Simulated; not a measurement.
# Au2Pr2, PBE +U: a self-consistent calculation at fixed positions

Program: an electronic-structure code (development build), plane waves with its own PAW datasets. The cell matches entry 1510275 of the Crystallography Open Database, at 1.018 times its volume per atom.

## Input

Lengths are in Å, energies in eV and positions fractional. Keys for the starting density, mixing and convergence are left out.

```yaml
crystal:
  lattice:
    - [3.70222123, 0.0, 3.70222123]
    - [0.0, 3.70222123, 0.0]
    - [3.70222123, 0.0, -3.70222123]
  atoms:
    - { symbol: Au, position: [0.0, 0.0, 0.0] }
    - { symbol: Au, position: [0.5, 0.0, 0.5] }
    - { symbol: Pr, position: [0.0, 0.5, 0.5] }
    - { symbol: Pr, position: [0.5, 0.5, 0.0] }
kpoints:
  mp_grid: { grid: [4, 5, 4], shift: [0.5, 0.5, 0.5] }
magnetization:
  spin_polarized: true
scf:
  occupations: { method: fermi_dirac }
hamiltonian:
  pseudopotentials: { kind: paw }
  xc: pbe
  hubbard:
    projectors: all-electron-ortho-atomic
    sites: [{ species: Pr, l: f, u_eff: 5.29 }]
basis:
  ecutwfc: 420
```

## Result

- Free energy: -40169.4541 eV per cell, -10042.3635 eV per atom (its zero depends on the PAW datasets)
- Energy extrapolated to zero smearing: -40169.3928 eV per cell
- Valence electrons: 64
- k-points at the start of the run: 40 (the crystal's symmetry wasn't imposed)
- Spin: collinear
- Total spin moment of the cell: about 4.7 μB

Electrons near each atom are the smooth valence density's integral over a sphere (radii in Å: Au 1.40, Pr 1.40). The spheres may overlap, only waves up to 11 Å⁻¹ are summed, and the values aren't ionic charges. The spin moments are the program's own, from other spheres that don't overlap.

| Atom | Electrons | Spin moment, μB |
|---|---|---|
| Au 1 | 17.87 | 0.03 |
| Au 2 | 17.87 | 0.03 |
| Pr 3 | 10.37 | 2.13 |
| Pr 4 | 10.37 | 2.13 |

Long-wave Fourier components of the smooth valence density, as its integral over the cell times exp(-iG·r), in electrons:

| h k l | d, Å | Re | Im |
|---|---|---|---|
| 0 1 0 | 3.702 | 13.2 | 0.00 |
| 1 0 1 | 3.702 | 13.1 | 0.00 |
| 1 0 -1 | 3.702 | 13.1 | 0.00 |
| 0 0 2 | 2.618 | 29.3 | 0.00 |
| 1 1 1 | 2.618 | 29.3 | 0.00 |
| 1 1 -1 | 2.618 | 29.3 | 0.00 |
| 1 -1 1 | 2.618 | 29.3 | 0.00 |
| 1 -1 -1 | 2.618 | 29.3 | 0.00 |
| 2 0 0 | 2.618 | 29.3 | 0.00 |
| 0 1 2 | 2.138 | 9.59 | 0.00 |
| 0 1 -2 | 2.138 | 9.59 | 0.00 |
| 2 1 0 | 2.138 | 9.59 | 0.00 |
| 2 -1 0 | 2.138 | 9.59 | 0.00 |
| 0 2 0 | 1.851 | 16.0 | 0.00 |

This state isn't known to be the ground state. An open f shell has many self-consistent states, and a run often ends in a higher one.
